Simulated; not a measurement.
# LaGa6, r2SCAN: a self-consistent calculation at fixed positions

Program: an electronic-structure code (development build), plane waves with its own PAW datasets. The cell is a known structure type with other elements put in, at an estimated volume. It was generated, and needn't be a real material.

## Input

Lengths are in Å, energies in eV and positions fractional. Keys for the starting density, mixing and convergence are left out.

```yaml
crystal:
  lattice:
    - [5.213134, 0.0, 0.0]
    - [0.0, 5.213134, 0.0]
    - [0.0, 0.0, 5.213134]
  atoms:
    - { symbol: La, position: [0.0, 0.0, 0.0] }
    - { symbol: Ga, position: [0.19853, 0.5, 0.5] }
    - { symbol: Ga, position: [0.5, 0.19853, 0.5] }
    - { symbol: Ga, position: [0.80147, 0.5, 0.5] }
    - { symbol: Ga, position: [0.5, 0.80147, 0.5] }
    - { symbol: Ga, position: [0.5, 0.5, 0.19853] }
    - { symbol: Ga, position: [0.5, 0.5, 0.80147] }
kpoints:
  mp_grid: { grid: [4, 4, 4], shift: [0.5, 0.5, 0.5] }
magnetization:
  spin_polarized: false
scf:
  occupations: { method: fermi_dirac, width: 0.1074 }
  lower_state_search: "off"
hamiltonian:
  pseudopotentials: { kind: paw }
  xc: r2scan
basis:
  ecutwfc: 500
```

## Result

- Free energy: -29000.5559 eV per cell, -4142.9366 eV per atom (its zero depends on the PAW datasets)
- Energy extrapolated to zero smearing: -29000.5058 eV per cell
- Valence electrons: 89
- k-points at the start of the run: 4
- Spin: not polarised

Electrons near each atom are the smooth valence density's integral over a sphere (radii in Å: La 1.40, Ga 1.40). The spheres may overlap, only waves up to 11 Å⁻¹ are summed, and the values aren't ionic charges.

| Atom | Electrons |
|---|---|
| La 1 | 8.11 |
| Ga 2 | 13.16 |
| Ga 3 | 13.16 |
| Ga 4 | 13.16 |
| Ga 5 | 13.16 |
| Ga 6 | 13.16 |
| Ga 7 | 13.16 |

Long-wave Fourier components of the smooth valence density, as its integral over the cell times exp(-iG·r), in electrons:

| h k l | d, Å | Re | Im |
|---|---|---|---|
| 0 0 1 | 5.213 | -30.9 | 0.00 |
| 0 1 0 | 5.213 | -30.9 | 0.00 |
| 1 0 0 | 5.213 | -30.9 | 0.00 |
| 0 1 1 | 3.686 | 12.6 | 0.00 |
| 0 1 -1 | 3.686 | 12.6 | 0.00 |
| 1 0 1 | 3.686 | 12.6 | 0.00 |
| 1 0 -1 | 3.686 | 12.6 | 0.00 |
| 1 1 0 | 3.686 | 12.6 | 0.00 |
| 1 -1 0 | 3.686 | 12.6 | 0.00 |
| 1 1 1 | 3.010 | 21.5 | 0.00 |
| 1 1 -1 | 3.010 | 21.5 | 0.00 |
| 1 -1 1 | 3.010 | 21.5 | 0.00 |
| 1 -1 -1 | 3.010 | 21.5 | 0.00 |
| 0 0 2 | 2.607 | 23.2 | 0.00 |

This state isn't known to be the ground state.
